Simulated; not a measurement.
# TbO2, LDA +U: a self-consistent calculation at fixed positions

Program: an electronic-structure code (development build), plane waves with its own PAW datasets. The cell is a known structure type with other elements put in, at an estimated volume. It was generated, and needn't be a real material.

## Input

Lengths are in Å, energies in eV and positions fractional. Keys for the starting density, mixing and convergence are left out.

```yaml
crystal:
  lattice:
    - [0.0, 2.59497836, 2.59497836]
    - [2.59497836, 0.0, 2.59497836]
    - [2.59497836, 2.59497836, 0.0]
  atoms:
    - { symbol: Tb, position: [0.0, 0.0, 0.0], spin: 7.0 }
    - { symbol: O, position: [0.25, 0.25, 0.25] }
    - { symbol: O, position: [0.75, 0.75, 0.75] }
kpoints:
  mp_grid: { grid: [6, 6, 6], shift: [0.0, 0.0, 0.0] }
magnetization:
  spin_polarized: true
scf:
  occupations: { method: fermi_dirac, width: 0.0991 }
hamiltonian:
  pseudopotentials: { kind: paw }
  xc: lda
  hubbard:
    projectors: all-electron-ortho-atomic
    sites: [{ species: Tb, l: f, u_eff: 4.74 }]
basis:
  ecutwfc: 420
```

## Result

- Free energy: -10847.3775 eV per cell, -3615.7925 eV per atom (its zero depends on the PAW datasets)
- Energy extrapolated to zero smearing: -10847.3676 eV per cell
- Valence electrons: 31
- k-points at the start of the run: 16
- Spin: collinear
- Total spin moment of the cell: about 6.9 μB

Electrons near each atom are the smooth valence density's integral over a sphere (radii in Å: Tb 1.40, O 0.95). The spheres may overlap, only waves up to 11 Å⁻¹ are summed, and the values aren't ionic charges. The spin moments are the program's own, from other spheres that don't overlap.

| Atom | Electrons | Spin moment, μB |
|---|---|---|
| Tb 1 | 16.96 | 6.41 |
| O 2 | 5.72 | 0.20 |
| O 3 | 5.72 | 0.20 |

Eigenvalues of the Hubbard occupation matrices (spin up; spin down):

- Tb 1 4f: 1.00 1.00 1.00 1.00 1.00 1.00 1.00; 0.03 0.03 0.03 0.07 0.07 0.07 0.34

Long-wave Fourier components of the smooth valence density, as its integral over the cell times exp(-iG·r), in electrons:

| h k l | d, Å | Re | Im |
|---|---|---|---|
| 0 0 1 | 2.996 | 11.4 | 0.00 |
| 0 1 0 | 2.996 | 11.4 | 0.00 |
| 1 0 0 | 2.996 | 11.4 | 0.00 |
| 1 1 1 | 2.996 | 11.4 | 0.00 |
| 0 1 1 | 2.595 | 1.89 | 0.00 |
| 1 0 1 | 2.595 | 1.89 | 0.00 |
| 1 1 0 | 2.595 | 1.89 | 0.00 |
| 0 1 -1 | 1.835 | 11.8 | 0.00 |
| 1 0 -1 | 1.835 | 11.8 | 0.00 |
| 1 1 2 | 1.835 | 11.8 | 0.00 |
| 1 -1 0 | 1.835 | 11.8 | 0.00 |
| 1 2 1 | 1.835 | 11.8 | 0.00 |
| 2 1 1 | 1.835 | 11.8 | 0.00 |
| 0 1 2 | 1.565 | 4.88 | 0.00 |

This state isn't known to be the ground state. An open f shell has many self-consistent states, and a run often ends in a higher one.
